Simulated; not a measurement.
# B3C2Y2, a composed functional: a self-consistent calculation at fixed positions

Program: an electronic-structure code (development build), plane waves with its own PAW datasets. The cell is strained, with displaced atoms. It was generated, and needn't be a real material.

## Input

Lengths are in Å, energies in eV and positions fractional. Keys for the starting density, mixing and convergence are left out.

```yaml
crystal:
  lattice:
    - [3.345895, 0.002394, 0.026233]
    - [1.668108, -6.541537, 0.061269]
    - [-0.027974, 0.025404, -3.643777]
  atoms:
    - { symbol: B, position: [0.004479, 0.999565, 0.008133] }
    - { symbol: C, position: [0.103798, 0.802797, 0.992723] }
    - { symbol: C, position: [0.885732, 0.206356, 0.996176] }
    - { symbol: B, position: [0.216226, 0.569718, 0.010947] }
    - { symbol: B, position: [0.796506, 0.435016, 0.001635] }
    - { symbol: "Y", position: [0.368563, 0.274644, 0.498175] }
    - { symbol: "Y", position: [0.647106, 0.734812, 0.497361] }
kpoints:
  mp_grid: { grid: [6, 3, 5], shift: [0.5, 0.0, 0.5] }
magnetization:
  spin_polarized: false
scf:
  occupations: { method: fermi_dirac }
  lower_state_search: "off"
hamiltonian:
  pseudopotentials: { kind: paw }
  xc: { exchange: { rpw86: 0.55, rpbe: 0.45 }, correlation: pbe }
basis:
  ecutwfc: 420
```

## Result

- Free energy: -8728.7039 eV per cell, -1246.9577 eV per atom (its zero depends on the PAW datasets)
- Energy extrapolated to zero smearing: -8728.6689 eV per cell
- Valence electrons: 39
- k-points at the start of the run: 45
- Spin: not polarised

Electrons near each atom are the smooth valence density's integral over a sphere (radii in Å: B 1.15, C 1.06, Y 1.40). The spheres may overlap, only waves up to 11 Å⁻¹ are summed, and the values aren't ionic charges.

| Atom | Electrons |
|---|---|
| B 1 | 4.34 |
| C 2 | 4.54 |
| C 3 | 4.47 |
| B 4 | 3.39 |
| B 5 | 3.44 |
| Y 6 | 9.14 |
| Y 7 | 9.13 |

Long-wave Fourier components of the smooth valence density, as its integral over the cell times exp(-iG·r), in electrons:

| h k l | d, Å | Re | Im |
|---|---|---|---|
| 0 1 0 | 6.542 | -2.34 | 0.08 |
| 0 0 1 | 3.643 | -1.66 | -0.22 |
| 0 2 0 | 3.271 | -11.9 | 0.88 |
| 1 0 0 | 3.243 | -0.84 | 0.41 |
| 1 1 0 | 3.240 | -1.23 | 0.59 |
| 0 1 -1 | 3.203 | 1.84 | -0.16 |
| 0 1 1 | 3.164 | 1.87 | 0.08 |
| 1 -1 0 | 2.657 | 5.85 | -0.26 |
| 1 2 0 | 2.652 | 6.12 | -0.70 |
| 0 2 -1 | 2.451 | 7.08 | -0.18 |
| 1 1 -1 | 2.444 | 9.96 | -0.59 |
| 1 0 -1 | 2.436 | 9.57 | -0.31 |
| 0 2 1 | 2.417 | 6.75 | -0.38 |
| 1 0 1 | 2.408 | 9.33 | -0.08 |

This state isn't known to be the ground state.
